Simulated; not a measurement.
# InSiTe3, r2SCAN: a self-consistent calculation at fixed positions

Program: an electronic-structure code (development build), plane waves with its own PAW datasets. The cell is disordered. It was generated, and needn't be a real material.

## Input

Lengths are in Å, energies in eV and positions fractional. Keys for the starting density, mixing and convergence are left out.

```yaml
crystal:
  lattice:
    - [7.413021, 1.153869, 0.157002]
    - [0.543822, 5.817525, 1.195743]
    - [0.072527, -1.109419, 6.975979]
  atoms:
    - { symbol: In, position: [0.196876, 0.091319, 0.071763] }
    - { symbol: Si, position: [0.884799, 0.714033, 0.930063] }
    - { symbol: Te, position: [0.469367, 0.513569, 0.809038] }
    - { symbol: Te, position: [0.060404, 0.609119, 0.433309] }
    - { symbol: Te, position: [0.692734, 0.224018, 0.328744] }
kpoints:
  mp_grid: { grid: [3, 3, 3], shift: [0.5, 0.0, 0.0] }
magnetization:
  spin_polarized: false
scf:
  occupations: { method: fermi_dirac, width: 0.0964 }
  lower_state_search: "off"
hamiltonian:
  pseudopotentials: { kind: paw }
  xc: r2scan
basis:
  ecutwfc: 500
```

## Result

- Free energy: -27227.9618 eV per cell, -5445.5924 eV per atom (its zero depends on the PAW datasets)
- Energy extrapolated to zero smearing: -27227.8458 eV per cell
- Valence electrons: 65
- k-points at the start of the run: 14
- Spin: not polarised

Electrons near each atom are the smooth valence density's integral over a sphere (radii in Å: In 1.40, Si 1.40, Te 1.40). The spheres may overlap, only waves up to 11 Å⁻¹ are summed, and the values aren't ionic charges.

| Atom | Electrons |
|---|---|
| In 1 | 11.14 |
| Si 2 | 2.37 |
| Te 3 | 13.81 |
| Te 4 | 13.81 |
| Te 5 | 13.78 |

Long-wave Fourier components of the smooth valence density, as the integral over the cell of the density times exp(-iG·r), in electrons:

| h k l | d, Å | Re | Im |
|---|---|---|---|
| 1 0 0 | 7.277 | 0.15 | -3.40 |
| 0 0 1 | 7.056 | -1.78 | -8.76 |
| 0 1 0 | 5.777 | -13.4 | -6.91 |
| 1 1 0 | 5.183 | 13.6 | 10.6 |
| 1 0 -1 | 5.078 | -15.0 | 3.90 |
| 1 0 1 | 5.054 | -2.73 | -23.1 |
| 0 1 1 | 4.573 | -1.40 | -17.1 |
| 0 1 -1 | 4.374 | 21.5 | 8.83 |
| 1 1 1 | 4.254 | 5.23 | -14.5 |
| 1 1 -1 | 4.104 | -2.41 | -23.3 |
| 1 -1 0 | 4.067 | -3.23 | -9.78 |
| 2 0 0 | 3.638 | 3.18 | -14.5 |
| 1 -1 -1 | 3.578 | 32.2 | -21.0 |
| 0 0 2 | 3.528 | -0.41 | 18.2 |

This state isn't known to be the ground state.
